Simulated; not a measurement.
# H2Na2Cu2, HSE06: a self-consistent calculation at fixed positions

Program: an electronic-structure code (development build), plane waves with its own PAW datasets. The cell is a known structure type with other elements put in, then strained and with its atoms displaced. It was generated, and needn't be a real material.

## Input

Lengths are in Å, energies in eV and positions fractional. Keys for the starting density, mixing and convergence are left out.

```yaml
crystal:
  lattice:
    - [3.587788, 0.029197, -0.054926]
    - [0.029197, 3.513443, -0.011551]
    - [-0.091365, -0.019215, 6.046096]
  atoms:
    - { symbol: H, position: [0.230112, 0.237706, 0.733028] }
    - { symbol: H, position: [0.75173, 0.748164, 0.294659] }
    - { symbol: Na, position: [0.295336, 0.231653, 0.153356] }
    - { symbol: Na, position: [0.706959, 0.74346, 0.830257] }
    - { symbol: Cu, position: [0.706011, 0.25111, 0.497227], spin: 1.0 }
    - { symbol: Cu, position: [0.240501, 0.735622, 0.506865], spin: 1.0 }
kpoints:
  mp_grid: { grid: [3, 3, 2], shift: [0, 0, 0] }
magnetization:
  spin_polarized: true
scf:
  occupations: { method: gaussian, width: 0.0529 }
hamiltonian:
  pseudopotentials: { kind: paw }
  xc: hse06
basis:
  ecutwfc: 420
```

## Result

The hybrid ran on the mesh above. Its free energy and density were then corrected to a 5×5×3 mesh, by adding the change that a PBE run showed between the two meshes.

- Free energy: -16250.4157 eV per cell, -2708.4026 eV per atom (its zero depends on the PAW datasets)
- Valence electrons: 58
- k-points at the start of the run: 10
- Spin: collinear
- Total spin moment of the cell: about 0.1 μB

Electrons near each atom are the smooth valence density's integral over a sphere (radii in Å: H 0.66, Na 1.40, Cu 1.40). The spheres may overlap, only waves up to 11 Å⁻¹ are summed, and the values aren't ionic charges. The spin moments are the program's own, from other spheres that don't overlap.

| Atom | Electrons | Spin moment, μB |
|---|---|---|
| H 1 | 0.53 | 0.02 |
| H 2 | 0.53 | 0.02 |
| Na 3 | 8.46 | 0.00 |
| Na 4 | 8.48 | 0.00 |
| Cu 5 | 18.56 | 0.01 |
| Cu 6 | 18.56 | 0.01 |

Long-wave Fourier components of the smooth valence density, as its integral over the cell times exp(-iG·r), in electrons:

| h k l | d, Å | Re | Im |
|---|---|---|---|
| 0 0 1 | 6.044 | -27.2 | 0.93 |
| 1 0 0 | 3.586 | -7.15 | -0.57 |
| 0 1 0 | 3.513 | -0.95 | -0.04 |
| 1 0 -1 | 3.126 | 10.1 | -0.30 |
| 0 1 -1 | 3.045 | 12.6 | 0.26 |
| 1 0 1 | 3.044 | -7.49 | 0.02 |
| 0 1 1 | 3.029 | -9.15 | -1.47 |
| 0 0 2 | 3.022 | 22.1 | -1.13 |
| 1 1 0 | 2.530 | 13.1 | 4.61 |
| 1 -1 0 | 2.489 | -13.3 | -4.28 |
| 1 1 -1 | 2.356 | -33.4 | -5.81 |
| 1 0 -2 | 2.346 | 10.6 | -1.45 |
| 1 -1 -1 | 2.315 | 33.7 | 2.25 |
| 1 1 1 | 2.313 | -28.1 | -5.39 |

This state isn't known to be the ground state.
